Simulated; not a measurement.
# Ge2Ca4, PBEsol: a self-consistent calculation at fixed positions

Program: an electronic-structure code (development build), plane waves with its own PAW datasets. The cell is disordered. It was generated, and needn't be a real material.

## Input

Lengths are in Å, energies in eV and positions fractional. Keys for the starting density, mixing and convergence are left out.

```yaml
crystal:
  lattice:
    - [5.358893, -1.739772, -0.098756]
    - [-0.737605, 5.553451, -0.473581]
    - [1.148537, 0.933733, 6.753251]
  atoms:
    - { symbol: Ge, position: [0.668357, 0.145728, 0.016354] }
    - { symbol: Ge, position: [0.689503, 0.826429, 0.326032] }
    - { symbol: Ca, position: [0.020011, 0.500242, 0.306885] }
    - { symbol: Ca, position: [0.47046, 0.616974, 0.761247] }
    - { symbol: Ca, position: [0.086372, 0.932636, 0.916953] }
    - { symbol: Ca, position: [0.349036, 0.13639, 0.435643] }
kpoints:
  mp_grid: { grid: [4, 4, 3], shift: [0.5, 0.0, 0.5] }
magnetization:
  spin_polarized: false
scf:
  occupations: { method: fermi_dirac }
  lower_state_search: "off"
hamiltonian:
  pseudopotentials: { kind: paw }
  xc: pbesol
basis:
  ecutwfc: 420
```

## Result

- Free energy: -15682.7528 eV per cell, -2613.7921 eV per atom (its zero depends on the PAW datasets)
- Energy extrapolated to zero smearing: -15682.6789 eV per cell
- Valence electrons: 68
- k-points at the start of the run: 24
- Spin: not polarised

Electrons near each atom are the smooth valence density's integral over a sphere (radii in Å: Ge 1.40, Ca 1.40). The spheres may overlap, only waves up to 11 Å⁻¹ are summed, and the values aren't ionic charges.

| Atom | Electrons |
|---|---|
| Ge 1 | 12.70 |
| Ge 2 | 12.73 |
| Ca 3 | 8.39 |
| Ca 4 | 8.39 |
| Ca 5 | 8.43 |
| Ca 6 | 8.41 |

Long-wave Fourier components of the smooth valence density, as its integral over the cell times exp(-iG·r), in electrons:

| h k l | d, Å | Re | Im |
|---|---|---|---|
| 0 0 1 | 6.857 | 4.05 | -11.4 |
| 0 1 0 | 5.064 | 11.7 | 3.64 |
| 1 0 0 | 5.053 | -8.27 | 9.26 |
| 1 -1 0 | 4.753 | -0.96 | 4.13 |
| 1 0 1 | 4.332 | 13.1 | 2.89 |
| 0 1 1 | 4.239 | 7.86 | -8.61 |
| 1 -1 1 | 3.984 | -6.66 | 5.24 |
| 0 1 -1 | 3.927 | 7.61 | -3.48 |
| 1 0 -1 | 3.847 | -7.84 | 11.2 |
| 1 -1 -1 | 3.833 | -12.8 | -7.16 |
| 0 0 2 | 3.429 | 0.79 | 21.0 |
| 1 0 2 | 3.016 | -0.41 | 2.61 |
| 1 1 0 | 2.988 | -6.56 | 6.41 |
| 0 1 2 | 2.951 | 8.39 | -12.3 |

This state isn't known to be the ground state.
